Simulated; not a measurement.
# YHg2, a composed functional: a self-consistent calculation at fixed positions

Program: an electronic-structure code (development build), plane waves with its own PAW datasets. The cell matches entry 1522355 of the Crystallography Open Database, at 0.968 times its volume per atom.

## Input

Lengths are in Å, energies in eV and positions fractional. Keys for the starting density, mixing and convergence are left out.

```yaml
crystal:
  lattice:
    - [4.71975698, 0.0, 0.0]
    - [-2.35987849, 4.08743221, 0.0]
    - [0.0, 0.0, 3.49802152]
  atoms:
    - { symbol: "Y", position: [0.0, 0.0, 0.0] }
    - { symbol: Hg, position: [0.3333, 0.6667, 0.5] }
    - { symbol: Hg, position: [0.6666, 0.3333, 0.5] }
kpoints:
  mp_grid: { grid: [5, 5, 5], shift: [0.0, 0.0, 0.5] }
magnetization:
  spin_polarized: false
scf:
  occupations: { method: methfessel_paxton, width: 0.0275 }
  lower_state_search: "off"
hamiltonian:
  pseudopotentials: { kind: paw }
  xc: { exchange: { rpbe: 0.23, rpw86: 0.77 }, correlation: pbesol }
basis:
  ecutwfc: 420
```

## Result

- Free energy: -31678.3540 eV per cell, -10559.4513 eV per atom (its zero depends on the PAW datasets)
- Energy extrapolated to zero smearing: -31678.3539 eV per cell
- Valence electrons: 51
- k-points at the start of the run: 27
- Spin: not polarised

Electrons near each atom are the smooth valence density's integral over a sphere (radii in Å: Y 1.40, Hg 1.40). The spheres may overlap, only waves up to 11 Å⁻¹ are summed, and the values aren't ionic charges.

| Atom | Electrons |
|---|---|
| Y 1 | 8.87 |
| Hg 2 | 18.81 |
| Hg 3 | 18.81 |

Long-wave Fourier components of the smooth valence density, as its integral over the cell times exp(-iG·r), in electrons:

| h k l | d, Å | Re | Im |
|---|---|---|---|
| 0 1 0 | 4.087 | -8.29 | 0.00 |
| 1 0 0 | 4.087 | -8.30 | 0.00 |
| 1 -1 0 | 4.087 | -8.30 | 0.00 |
| 0 0 1 | 3.498 | -22.0 | 0.00 |
| 0 1 1 | 2.658 | 15.6 | 0.00 |
| 0 1 -1 | 2.658 | 15.6 | 0.00 |
| 1 0 1 | 2.658 | 15.6 | 0.00 |
| 1 0 -1 | 2.658 | 15.6 | 0.00 |
| 1 -1 1 | 2.658 | 15.6 | 0.00 |
| 1 -1 -1 | 2.658 | 15.6 | 0.00 |
| 1 1 0 | 2.360 | 23.2 | 0.01 |
| 1 -2 0 | 2.360 | 23.2 | 0.01 |
| 2 -1 0 | 2.360 | 23.2 | 0.01 |
| 0 2 0 | 2.044 | -5.00 | 0.00 |

This state isn't known to be the ground state.
